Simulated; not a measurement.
# Cl2Co, r2SCAN with spin-orbit coupling: a self-consistent calculation at fixed positions

Program: an electronic-structure code (development build), plane waves with its own PAW datasets. The cell is a known structure type with other elements put in, at an estimated volume. It was generated, and needn't be a real material.

## Input

Lengths are in Å, energies in eV and positions fractional. Keys for the starting density, mixing and convergence are left out.

```yaml
crystal:
  lattice:
    - [3.543679, 0.0, 0.0]
    - [-1.771839, 3.068917, 0.0]
    - [0.0, 0.0, 5.768576]
  atoms:
    - { symbol: Cl, position: [0.3333, 0.6667, 0.23] }
    - { symbol: Cl, position: [0.6667, 0.3333, 0.77] }
    - { symbol: Co, position: [0.0, 0.0, 0.0], spin: 3, spin_axis: [0.0, 0.0, 1.0] }
kpoints:
  mp_grid: { grid: [6, 6, 3], shift: [0.0, 0.0, 0.0] }
magnetization:
  noncollinear: true
  spin_orbit: true
scf:
  occupations: { method: fermi_dirac }
hamiltonian:
  pseudopotentials: { kind: paw_fr }
  xc: r2scan
basis:
  ecutwfc: 500
```

## Result

- Free energy: -7299.5562 eV per cell, -2433.1854 eV per atom (its zero depends on the PAW datasets)
- Energy extrapolated to zero smearing: -7299.5561 eV per cell
- Valence electrons: 31
- k-points at the start of the run: 34
- Spin: spinor wavefunctions
- Total spin moment of the cell: about (0.0, 0.0, 3.0) μB

Electrons near each atom are the smooth valence density's integral over a sphere (radii in Å: Cl 1.28, Co 1.39). The spheres may overlap, only waves up to 11 Å⁻¹ are summed, and the values aren't ionic charges. The spin moments are the program's own, under a smooth weight round each atom that overlaps its neighbours', so an atom can show some of a neighbour's spin and they needn't add up to the total.

| Atom | Electrons | Spin moment (x, y, z), μB |
|---|---|---|
| Cl 1 | 6.29 | 0.00, 0.00, 0.17 |
| Cl 2 | 6.29 | 0.00, 0.00, 0.17 |
| Co 3 | 16.11 | 0.00, 0.00, 2.52 |

Long-wave Fourier components of the smooth valence density, as its integral over the cell times exp(-iG·r), in electrons:

| h k l | d, Å | Re | Im |
|---|---|---|---|
| 0 0 1 | 5.769 | 16.7 | 0.00 |
| 0 1 0 | 3.069 | 8.92 | 0.00 |
| 1 0 0 | 3.069 | 8.92 | 0.00 |
| 1 -1 0 | 3.069 | 8.92 | 0.00 |
| 0 0 2 | 2.884 | 5.89 | 0.00 |
| 1 0 1 | 2.709 | 6.26 | 0.00 |
| 1 0 -1 | 2.709 | 16.5 | 0.00 |
| 0 1 1 | 2.709 | 16.5 | 0.00 |
| 0 1 -1 | 2.709 | 6.26 | 0.00 |
| 1 -1 1 | 2.709 | 16.5 | 0.00 |
| 1 -1 -1 | 2.709 | 6.27 | 0.00 |
| 0 1 2 | 2.102 | 12.4 | 0.00 |
| 0 1 -2 | 2.102 | 10.8 | 0.00 |
| 1 0 2 | 2.102 | 10.8 | 0.00 |

This state isn't known to be the ground state.
